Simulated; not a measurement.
# CeO2Br, a composed functional +U: a self-consistent calculation at fixed positions

Program: an electronic-structure code (development build), plane waves with its own PAW datasets. The cell is a known structure type with other elements put in, at an estimated volume. It was generated, and needn't be a real material.

## Input

Lengths are in Å, energies in eV and positions fractional. Keys for the starting density, mixing and convergence are left out.

```yaml
crystal:
  lattice:
    - [3.370641, 0.0, 0.0]
    - [-1.68532, 2.919062, 0.0]
    - [-1.68532, 0.973021, 6.200411]
  atoms:
    - { symbol: Ce, position: [0.5, 0.5, 0.5] }
    - { symbol: O, position: [0.22, 0.78, 0.66] }
    - { symbol: O, position: [0.78, 0.22, 0.34] }
    - { symbol: Br, position: [0.0, 0.0, 0.0] }
kpoints:
  mp_grid: { grid: [6, 6, 3], shift: [0.5, 0.5, 0.0] }
magnetization:
  spin_polarized: false
scf:
  occupations: { method: fermi_dirac }
hamiltonian:
  pseudopotentials: { kind: paw }
  xc:
    exchange: { pbe: { weight: 1.0, kappa: 0.629, mu: 0.1557 } }
    correlation: lda
  hubbard:
    projectors: all-electron-ortho-atomic
    sites: [{ species: Ce, l: f, u_eff: 2.91 }]
basis:
  ecutwfc: 420
```

## Result

- Free energy: -10498.2563 eV per cell, -2624.5641 eV per atom (its zero depends on the PAW datasets)
- Energy extrapolated to zero smearing: -10498.1951 eV per cell
- Valence electrons: 31
- k-points at the start of the run: 33
- Spin: not polarised

Electrons near each atom are the smooth valence density's integral over a sphere (radii in Å: Ce 1.40, O 0.95, Br 1.40). The spheres may overlap, only waves up to 11 Å⁻¹ are summed, and the values aren't ionic charges.

| Atom | Electrons |
|---|---|
| Ce 1 | 9.81 |
| O 2 | 5.78 |
| O 3 | 5.78 |
| Br 4 | 5.88 |

Eigenvalues of the Hubbard occupation matrices (for one spin):

- Ce 1 4f: 0.01 0.03 0.03 0.05 0.08 0.08 0.17

Long-wave Fourier components of the smooth valence density, as its integral over the cell times exp(-iG·r), in electrons:

| h k l | d, Å | Re | Im |
|---|---|---|---|
| 0 0 1 | 6.200 | -9.62 | 0.00 |
| 0 0 2 | 3.100 | 4.02 | 0.00 |
| 0 1 0 | 2.884 | 0.07 | 0.00 |
| 1 0 0 | 2.884 | 0.07 | 0.00 |
| 1 -1 -1 | 2.884 | 0.08 | 0.00 |
| 0 1 1 | 2.785 | -1.63 | 0.00 |
| 1 0 -1 | 2.785 | -1.63 | 0.00 |
| 1 -1 0 | 2.785 | -1.62 | 0.00 |
| 0 1 -1 | 2.472 | 10.6 | 0.00 |
| 1 -1 -2 | 2.472 | 10.6 | 0.00 |
| 1 0 1 | 2.472 | 10.6 | 0.00 |
| 0 1 2 | 2.296 | 4.84 | 0.00 |
| 1 0 -2 | 2.296 | 4.84 | 0.00 |
| 1 -1 1 | 2.296 | 4.84 | 0.00 |

This state isn't known to be the ground state.
